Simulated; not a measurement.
# Ru3B2Ce, r2SCAN with spin-orbit coupling: a self-consistent calculation at fixed positions

Program: an electronic-structure code (development build), plane waves with its own PAW datasets. The cell is strained, with displaced atoms. It was generated, and needn't be a real material.

## Input

Lengths are in Å, energies in eV and positions fractional. Keys for the starting density, mixing and convergence are left out.

```yaml
crystal:
  lattice:
    - [5.39138199, 0.01280572, 0.02058359]
    - [-2.68460093, 4.61517305, -0.09586071]
    - [0.01113905, -0.05347029, 2.96745614]
  atoms:
    - { symbol: Ru, position: [0.47574581, 0.97236849, 0.50432409] }
    - { symbol: Ru, position: [0.48307754, 0.49547254, 0.49902019] }
    - { symbol: Ru, position: [0.98842647, 0.48425621, 0.52795495] }
    - { symbol: B, position: [0.33299665, 0.67105785, 0.00523258] }
    - { symbol: B, position: [0.67212253, 0.33574911, 0.01848472] }
    - { symbol: Ce, position: [0.00101031, 0.00582673, 0.98219856] }
kpoints:
  mp_grid: { grid: [4, 4, 6], shift: [0.5, 0.0, 0.0] }
magnetization:
  noncollinear: true
  spin_orbit: true
scf:
  occupations: { method: fermi_dirac }
hamiltonian:
  pseudopotentials: { kind: paw_fr }
  xc: r2scan
basis:
  ecutwfc: 500
```

## Result

- Free energy: -24543.5153 eV per cell, -4090.5859 eV per atom (its zero depends on the PAW datasets)
- Energy extrapolated to zero smearing: -24543.4492 eV per cell
- Valence electrons: 66
- k-points at the start of the run: 48
- Spin: spinor wavefunctions, with every site's spin moment under 0.01 μB

Electrons near each atom are the smooth valence density's integral over a sphere (radii in Å: Ru 1.40, B 1.15, Ce 1.40). The spheres may overlap, only waves up to 11 Å⁻¹ are summed, and the values aren't ionic charges.

| Atom | Electrons |
|---|---|
| Ru 1 | 15.85 |
| Ru 2 | 15.78 |
| Ru 3 | 15.82 |
| B 4 | 3.55 |
| B 5 | 3.27 |
| Ce 6 | 9.58 |

Long-wave Fourier components of the smooth valence density, as its integral over the cell times exp(-iG·r), in electrons:

| h k l | d, Å | Re | Im |
|---|---|---|---|
| 1 0 0 | 4.667 | -6.94 | -2.42 |
| 1 -1 0 | 4.646 | -7.32 | 1.85 |
| 0 1 0 | 4.619 | -7.30 | 0.35 |
| 0 0 1 | 2.966 | -21.4 | 2.18 |
| 2 -1 0 | 2.696 | -2.81 | -0.85 |
| 1 1 0 | 2.680 | -2.39 | -3.43 |
| 1 -2 0 | 2.668 | -2.82 | 0.52 |
| 0 1 -1 | 2.538 | 10.2 | 0.25 |
| 1 -1 1 | 2.529 | 9.94 | -2.16 |
| 1 0 -1 | 2.517 | 10.2 | -0.20 |
| 1 0 1 | 2.490 | 10.0 | 3.12 |
| 1 -1 -1 | 2.472 | 9.83 | 0.34 |
| 0 1 1 | 2.455 | 9.76 | -1.14 |
| 2 0 0 | 2.333 | 22.8 | 4.83 |

This state isn't known to be the ground state. An open f shell has many self-consistent states, and a run often ends in a higher one.
